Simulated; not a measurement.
# Be3P3Ti3, r2SCAN +U: a self-consistent calculation at fixed positions

Program: an electronic-structure code (development build), plane waves with its own PAW datasets. The cell is a known structure type with other elements put in, at an estimated volume. It was generated, and needn't be a real material.

## Input

Lengths are in Å, energies in eV and positions fractional. Keys for the starting density, mixing and convergence are left out.

```yaml
crystal:
  lattice:
    - [6.231675, 0.0, 0.0]
    - [-3.115838, 5.39679, 0.0]
    - [0.0, 0.0, 3.203181]
  atoms:
    - { symbol: Be, position: [0.2536, 0.0, 0.0] }
    - { symbol: Be, position: [0.7464, 0.7464, 0.0] }
    - { symbol: Be, position: [0.0, 0.2536, 0.0] }
    - { symbol: P, position: [0.3333, 0.6667, 0.0] }
    - { symbol: P, position: [0.6667, 0.3333, 0.0] }
    - { symbol: Ti, position: [0.5937, 0.0, 0.5] }
    - { symbol: Ti, position: [0.4063, 0.4063, 0.5] }
    - { symbol: Ti, position: [0.0, 0.5937, 0.5] }
    - { symbol: P, position: [0.0, 0.0, 0.5] }
kpoints:
  mp_grid: { grid: [4, 4, 6], shift: [0.0, 0.0, 0.5] }
magnetization:
  spin_polarized: false
scf:
  occupations: { method: gaussian, width: 0.0423 }
  lower_state_search: "off"
hamiltonian:
  pseudopotentials: { kind: paw }
  xc: r2scan
  hubbard:
    projectors: all-electron-ortho-atomic
    sites: [{ species: Ti, l: d, u_eff: 6.44 }]
basis:
  ecutwfc: 500
```

## Result

- Free energy: -10055.5675 eV per cell, -1117.2853 eV per atom (its zero depends on the PAW datasets)
- Energy extrapolated to zero smearing: -10055.5653 eV per cell
- Valence electrons: 57
- k-points at the start of the run: 21
- Spin: not polarised

Electrons near each atom are the smooth valence density's integral over a sphere (radii in Å: Be 1.31, P 1.39, Ti 1.40). The spheres may overlap, only waves up to 11 Å⁻¹ are summed, and the values aren't ionic charges.

| Atom | Electrons |
|---|---|
| Be 1 | 2.24 |
| Be 2 | 2.24 |
| Be 3 | 2.24 |
| P 4 | 5.21 |
| P 5 | 5.21 |
| Ti 6 | 11.18 |
| Ti 7 | 11.18 |
| Ti 8 | 11.18 |
| P 9 | 5.13 |

Eigenvalues of the Hubbard occupation matrices (for one spin):

- Ti 6 3d: 0.17 0.26 0.27 0.31 0.56
- Ti 7 3d: 0.17 0.26 0.27 0.31 0.56
- Ti 8 3d: 0.17 0.26 0.27 0.31 0.56

Long-wave Fourier components of the smooth valence density, as its integral over the cell times exp(-iG·r), in electrons:

| h k l | d, Å | Re | Im |
|---|---|---|---|
| 1 0 0 | 5.397 | -5.34 | 0.00 |
| 0 1 0 | 5.397 | -5.34 | 0.00 |
| 1 -1 0 | 5.397 | -5.34 | 0.00 |
| 0 0 1 | 3.203 | -18.9 | 0.00 |
| 1 1 0 | 3.116 | -4.38 | 13.9 |
| 1 -2 0 | 3.116 | -4.38 | 13.9 |
| 2 -1 0 | 3.116 | -4.38 | -13.9 |
| 0 1 1 | 2.755 | 1.95 | 0.00 |
| 0 1 -1 | 2.755 | 1.95 | 0.00 |
| 1 0 1 | 2.755 | 1.95 | 0.00 |
| 1 0 -1 | 2.755 | 1.95 | 0.00 |
| 1 -1 1 | 2.755 | 1.95 | 0.00 |
| 1 -1 -1 | 2.755 | 1.95 | 0.00 |
| 2 0 0 | 2.698 | 11.3 | 0.00 |

A later search on this cell and these settings reached a state 47 meV per atom lower, so the state above isn't the ground state.
